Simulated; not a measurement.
# Ca2CrS3, B3LYP: a self-consistent calculation at fixed positions

Program: an electronic-structure code (development build), plane waves with its own PAW datasets. The cell is a known structure type with other elements put in, at an estimated volume. It was generated, and needn't be a real material.

## Input

Lengths are in Å, energies in eV and positions fractional. Keys for the starting density, mixing and convergence are left out.

```yaml
crystal:
  lattice:
    - [0.0, 0.0, 3.63553518]
    - [0.0, -4.21561433, 0.0]
    - [6.82652826, 2.10780717, -1.81776709]
  atoms:
    - { symbol: Ca, position: [0.65, 0.15, 0.3], spin: 0.0 }
    - { symbol: Ca, position: [0.35, 0.85, 0.7], spin: 0.0 }
    - { symbol: Cr, position: [0.0, 0.5, 0.0], spin: 3.0 }
    - { symbol: S, position: [0.84, 0.34, 0.68], spin: 0.0 }
    - { symbol: S, position: [0.16, 0.66, 0.32], spin: 0.0 }
    - { symbol: S, position: [0.0, 0.0, 0.0], spin: 0.0 }
kpoints:
  mp_grid: { grid: [3, 3, 2], shift: [0, 0, 0] }
magnetization:
  spin_polarized: true
scf:
  occupations: { method: methfessel_paxton, width: 0.0428 }
hamiltonian:
  pseudopotentials: { kind: paw }
  xc: b3lyp
basis:
  ecutwfc: 420
```

## Result

The hybrid ran on the mesh above. Its free energy and density were then corrected to a 5×5×3 mesh, by adding the change that a BLYP run showed between the two meshes.

- Free energy: -9757.5591 eV per cell, -1626.2599 eV per atom (its zero depends on the PAW datasets)
- Valence electrons: 52
- k-points at the start of the run: 10
- Spin: collinear
- Total spin moment of the cell: about 4.1 μB

Electrons near each atom are the smooth valence density's integral over a sphere (radii in Å: Ca 1.40, Cr 1.40, S 1.32). The spheres may overlap, only waves up to 11 Å⁻¹ are summed, and the values aren't ionic charges. The spin moments are the program's own, from other spheres that don't overlap.

| Atom | Electrons | Spin moment, μB |
|---|---|---|
| Ca 1 | 8.62 | 0.02 |
| Ca 2 | 8.62 | 0.02 |
| Cr 3 | 14.18 | 2.88 |
| S 4 | 5.69 | 0.03 |
| S 5 | 5.69 | 0.03 |
| S 6 | 5.95 | 0.04 |

Long-wave Fourier components of the smooth valence density, as its integral over the cell times exp(-iG·r), in electrons:

| h k l | d, Å | Re | Im |
|---|---|---|---|
| 0 0 1 | 6.827 | 8.11 | 0.00 |
| 0 1 0 | 4.028 | -3.09 | 0.00 |
| 0 1 -1 | 4.028 | -3.09 | 0.00 |
| 1 0 0 | 3.513 | 10.0 | 0.00 |
| 1 0 -1 | 3.513 | 10.0 | 0.00 |
| 0 0 2 | 3.413 | -0.88 | 0.00 |
| 0 1 1 | 3.093 | -11.9 | 0.00 |
| 0 1 -2 | 3.093 | -11.9 | 0.00 |
| 1 0 1 | 2.841 | 17.0 | 0.00 |
| 1 0 -2 | 2.841 | 17.0 | 0.00 |
| 1 1 -1 | 2.753 | -21.7 | 0.00 |
| 1 -1 0 | 2.753 | -21.7 | 0.00 |
| 1 1 0 | 2.553 | -1.80 | 0.00 |
| 1 1 -2 | 2.553 | -1.80 | 0.00 |

This state isn't known to be the ground state. A hybrid can settle in a wrong state on a partly filled d or f shell, so these values are doubtful.
